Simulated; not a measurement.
# Pr2O2I2, r2SCAN: a self-consistent calculation at fixed positions

Program: an electronic-structure code (development build), plane waves with its own PAW datasets. The cell is a known structure type with other elements put in, at an estimated volume. It was generated, and needn't be a real material.

## Input

Lengths are in Å, energies in eV and positions fractional. Keys for the starting density, mixing and convergence are left out.

```yaml
crystal:
  lattice:
    - [4.02214675, 0.0, 0.0]
    - [0.0, 4.02214675, 0.0]
    - [0.0, 0.0, 9.48379912]
  atoms:
    - { symbol: Pr, position: [0.0, 0.5, 0.125] }
    - { symbol: Pr, position: [0.5, 0.0, 0.875] }
    - { symbol: O, position: [0.0, 0.0, 0.0] }
    - { symbol: O, position: [0.5, 0.5, 0.0] }
    - { symbol: I, position: [0.0, 0.5, 0.68] }
    - { symbol: I, position: [0.5, 0.0, 0.32] }
kpoints:
  mp_grid: { grid: [5, 5, 2], shift: [0.0, 0.0, 0.5] }
magnetization:
  spin_polarized: false
scf:
  occupations: { method: fermi_dirac }
hamiltonian:
  pseudopotentials: { kind: paw }
  xc: r2scan
basis:
  ecutwfc: 500
```

## Result

- Free energy: -30100.3262 eV per cell, -5016.7210 eV per atom (its zero depends on the PAW datasets)
- Energy extrapolated to zero smearing: -30099.9965 eV per cell
- Valence electrons: 72
- k-points at the start of the run: 25 (the crystal's symmetry wasn't imposed)
- Spin: not polarised

Electrons near each atom are the smooth valence density's integral over a sphere (radii in Å: Pr 1.40, O 0.95, I 1.40). The spheres may overlap, only waves up to 11 Å⁻¹ are summed, and the values aren't ionic charges.

| Atom | Electrons |
|---|---|
| Pr 1 | 10.45 |
| Pr 2 | 10.45 |
| O 3 | 5.75 |
| O 4 | 5.75 |
| I 5 | 15.16 |
| I 6 | 15.16 |

Long-wave Fourier components of the smooth valence density, as its integral over the cell times exp(-iG·r), in electrons:

| h k l | d, Å | Re | Im |
|---|---|---|---|
| 0 0 1 | 9.484 | 14.6 | 0.00 |
| 0 0 2 | 4.742 | -6.26 | 0.00 |
| 0 1 1 | 3.703 | 0.00 | -11.4 |
| 0 1 -1 | 3.703 | 0.00 | 11.4 |
| 1 0 1 | 3.703 | 0.00 | 11.4 |
| 1 0 -1 | 3.703 | 0.00 | -11.4 |
| 0 0 3 | 3.161 | 21.3 | 0.00 |
| 0 1 2 | 3.067 | 0.00 | 27.5 |
| 0 1 -2 | 3.067 | 0.00 | -27.5 |
| 1 0 2 | 3.067 | 0.00 | -27.5 |
| 1 0 -2 | 3.067 | 0.00 | 27.5 |
| 1 1 0 | 2.844 | -20.8 | 0.00 |
| 1 -1 0 | 2.844 | -20.8 | 0.00 |
| 1 1 1 | 2.724 | 9.51 | 0.00 |

This state isn't known to be the ground state.
